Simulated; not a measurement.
# Sr2Cu3S2Cl2, revPBE0: a self-consistent calculation at fixed positions

Program: an electronic-structure code (development build), plane waves with its own PAW datasets. The cell is a known structure type with other elements put in, at an estimated volume. It was generated, and needn't be a real material.

## Input

Lengths are in Å, energies in eV and positions fractional. Keys for the starting density, mixing and convergence are left out.

```yaml
crystal:
  lattice:
    - [0.0, 4.27677, 0.0]
    - [4.27677, 0.0, 0.0]
    - [2.138385, 2.138385, -9.937762]
  atoms:
    - { symbol: Sr, position: [0.5921, 0.5921, 0.8158] }
    - { symbol: Sr, position: [0.4079, 0.4079, 0.1842] }
    - { symbol: Cu, position: [0.0, 0.0, 0.0] }
    - { symbol: S, position: [0.171, 0.171, 0.658] }
    - { symbol: S, position: [0.829, 0.829, 0.342] }
    - { symbol: Cu, position: [0.25, 0.75, 0.5] }
    - { symbol: Cu, position: [0.75, 0.25, 0.5] }
    - { symbol: Cl, position: [0.0, 0.5, 0.0] }
    - { symbol: Cl, position: [0.5, 0.0, 0.0] }
kpoints:
  mp_grid: { grid: [3, 3, 1], shift: [0, 0, 0] }
magnetization:
  spin_polarized: false
scf:
  occupations: { method: fermi_dirac }
hamiltonian:
  pseudopotentials: { kind: paw }
  xc: revpbe0
basis:
  ecutwfc: 420
```

## Result

The hybrid ran on the mesh above. Its free energy and density were then corrected to a 4×4×2 mesh, by adding the change that a revPBE run showed between the two meshes.

- Free energy: -30961.7514 eV per cell, -3440.1946 eV per atom (its zero depends on the PAW datasets)
- Valence electrons: 103
- k-points at the start of the run: 4
- Spin: not polarised

Electrons near each atom are the smooth valence density's integral over a sphere (radii in Å: Sr 1.40, Cu 1.40, S 1.32, Cl 1.28). The spheres may overlap, only waves up to 11 Å⁻¹ are summed, and the values aren't ionic charges.

| Atom | Electrons |
|---|---|
| Sr 1 | 8.09 |
| Sr 2 | 8.09 |
| Cu 3 | 19.42 |
| S 4 | 5.22 |
| S 5 | 5.22 |
| Cu 6 | 18.18 |
| Cu 7 | 18.18 |
| Cl 8 | 6.63 |
| Cl 9 | 6.63 |

Long-wave Fourier components of the smooth valence density, as its integral over the cell times exp(-iG·r), in electrons:

| h k l | d, Å | Re | Im |
|---|---|---|---|
| 0 0 1 | 9.938 | -4.27 | 0.00 |
| 0 0 2 | 4.969 | 48.9 | 0.00 |
| 0 1 0 | 4.181 | 9.72 | 0.00 |
| 0 1 1 | 4.181 | 9.73 | 0.00 |
| 1 0 0 | 4.181 | 9.72 | 0.00 |
| 1 0 1 | 4.181 | 9.73 | 0.00 |
| 0 1 2 | 3.593 | 10.5 | 0.00 |
| 0 1 -1 | 3.593 | 10.5 | 0.00 |
| 1 0 2 | 3.593 | 10.5 | 0.00 |
| 1 0 -1 | 3.593 | 10.5 | 0.00 |
| 0 0 3 | 3.313 | -10.9 | 0.00 |
| 1 1 1 | 3.024 | -7.08 | 0.00 |
| 1 -1 0 | 3.024 | -7.07 | 0.00 |
| 0 1 3 | 2.912 | 26.0 | 0.00 |

This state isn't known to be the ground state.
